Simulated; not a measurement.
# NiSbMn, PBEsol: a self-consistent calculation at fixed positions

Program: an electronic-structure code (development build), plane waves with its own PAW datasets. The cell is strained, with displaced atoms. It was generated, and needn't be a real material.

## Input

Lengths are in Å, energies in eV and positions fractional. Keys for the starting density, mixing and convergence are left out.

```yaml
crystal:
  lattice:
    - [-0.051098, 2.798707, 2.758103]
    - [2.813751, -0.068163, 2.775168]
    - [2.874304, 2.876325, -0.128716]
  atoms:
    - { symbol: Ni, position: [0.495414, 0.497203, 0.494216] }
    - { symbol: Sb, position: [0.01397, 0.990454, 0.986241] }
    - { symbol: Mn, position: [0.254869, 0.24329, 0.239239] }
kpoints:
  mp_grid: { grid: [6, 5, 5], shift: [0.5, 0.0, 0.5] }
magnetization:
  spin_polarized: false
scf:
  occupations: { method: fermi_dirac }
  lower_state_search: "off"
hamiltonian:
  pseudopotentials: { kind: paw }
  xc: pbesol
basis:
  ecutwfc: 420
```

## Result

- Free energy: -16080.9508 eV per cell, -5360.3169 eV per atom (its zero depends on the PAW datasets)
- Energy extrapolated to zero smearing: -16080.8575 eV per cell
- Valence electrons: 48
- k-points at the start of the run: 75
- Spin: not polarised

Electrons near each atom are the smooth valence density's integral over a sphere (radii in Å: Ni 1.38, Sb 1.40, Mn 1.40). The spheres may overlap, only waves up to 11 Å⁻¹ are summed, and the values aren't ionic charges.

| Atom | Electrons |
|---|---|
| Ni 1 | 17.68 |
| Sb 2 | 13.44 |
| Mn 3 | 15.13 |

Long-wave Fourier components of the smooth valence density, as its integral over the cell times exp(-iG·r), in electrons:

| h k l | d, Å | Re | Im |
|---|---|---|---|
| 0 0 1 | 3.402 | -3.85 | -10.9 |
| 0 1 0 | 3.307 | -4.18 | -10.7 |
| 1 0 0 | 3.281 | -5.00 | -12.2 |
| 1 1 1 | 3.202 | -5.50 | 10.2 |
| 1 0 1 | 2.869 | 11.6 | 0.47 |
| 0 1 1 | 2.868 | 11.6 | 0.83 |
| 1 1 0 | 2.827 | 11.5 | 0.26 |
| 0 1 -1 | 2.067 | 24.5 | -0.56 |
| 1 0 -1 | 2.054 | 24.3 | -1.88 |
| 1 1 2 | 2.030 | 23.9 | 3.23 |
| 1 -1 0 | 2.026 | 24.0 | -1.31 |
| 1 2 1 | 1.975 | 23.3 | 2.61 |
| 2 1 1 | 1.964 | 23.2 | 1.34 |
| 1 0 2 | 1.760 | -5.02 | 5.84 |

This state isn't known to be the ground state.
